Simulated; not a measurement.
# H2Br2, PBE: a self-consistent calculation at fixed positions

Program: an electronic-structure code (development build), plane waves with its own PAW datasets. The cell is strained, with displaced atoms. It was generated, and needn't be a real material.

## Input

Lengths are in Å, energies in eV and positions fractional. Keys for the starting density, mixing and convergence are left out.

```yaml
crystal:
  lattice:
    - [-5.606641, 2.845066, 3.059263]
    - [2.803381, 0.001173, 3.058283]
    - [2.803506, 2.844383, 0.000976]
  atoms:
    - { symbol: H, position: [0.995539, 0.014493, 0.990063] }
    - { symbol: H, position: [0.496913, 0.565657, 0.486407] }
    - { symbol: Br, position: [0.244427, 0.729763, 0.745004] }
    - { symbol: Br, position: [0.741997, 0.194942, 0.292235] }
kpoints:
  mp_grid: { grid: [3, 5, 5], shift: [0.0, 0.5, 0.0] }
magnetization:
  spin_polarized: false
scf:
  occupations: { method: fermi_dirac }
  lower_state_search: "off"
hamiltonian:
  pseudopotentials: { kind: paw }
  xc: pbe
basis:
  ecutwfc: 420
```

## Result

- Free energy: -5593.5044 eV per cell, -1398.3761 eV per atom (its zero depends on the PAW datasets)
- Energy extrapolated to zero smearing: -5593.4848 eV per cell
- Valence electrons: 16
- k-points at the start of the run: 38
- Spin: not polarised

Electrons near each atom are the smooth valence density's integral over a sphere (radii in Å: H 0.66, Br 1.40). The spheres may overlap, only waves up to 11 Å⁻¹ are summed, and the values aren't ionic charges.

| Atom | Electrons |
|---|---|
| H 1 | 0.33 |
| H 2 | 0.34 |
| Br 3 | 5.78 |
| Br 4 | 5.77 |

Long-wave Fourier components of the smooth valence density, as its integral over the cell times exp(-iG·r), in electrons:

| h k l | d, Å | Re | Im |
|---|---|---|---|
| 1 0 0 | 6.689 | -0.09 | 0.00 |
| 0 1 0 | 3.631 | 0.86 | 0.36 |
| 0 0 1 | 3.446 | -1.04 | 0.11 |
| 1 -1 -1 | 3.411 | 0.37 | -0.16 |
| 0 1 1 | 3.345 | -5.62 | -1.02 |
| 2 0 0 | 3.344 | -5.64 | -0.51 |
| 1 0 -1 | 3.343 | -5.48 | -1.12 |
| 1 -1 0 | 3.343 | -5.52 | 1.63 |
| 1 1 0 | 3.058 | 6.35 | 1.32 |
| 1 0 1 | 2.844 | 5.77 | -0.27 |
| 2 -1 -1 | 2.803 | 5.64 | 0.05 |
| 1 1 1 | 2.696 | -0.12 | 0.09 |
| 2 0 -1 | 2.678 | 0.71 | 0.17 |
| 2 -1 0 | 2.601 | -0.35 | -0.04 |

This state isn't known to be the ground state.
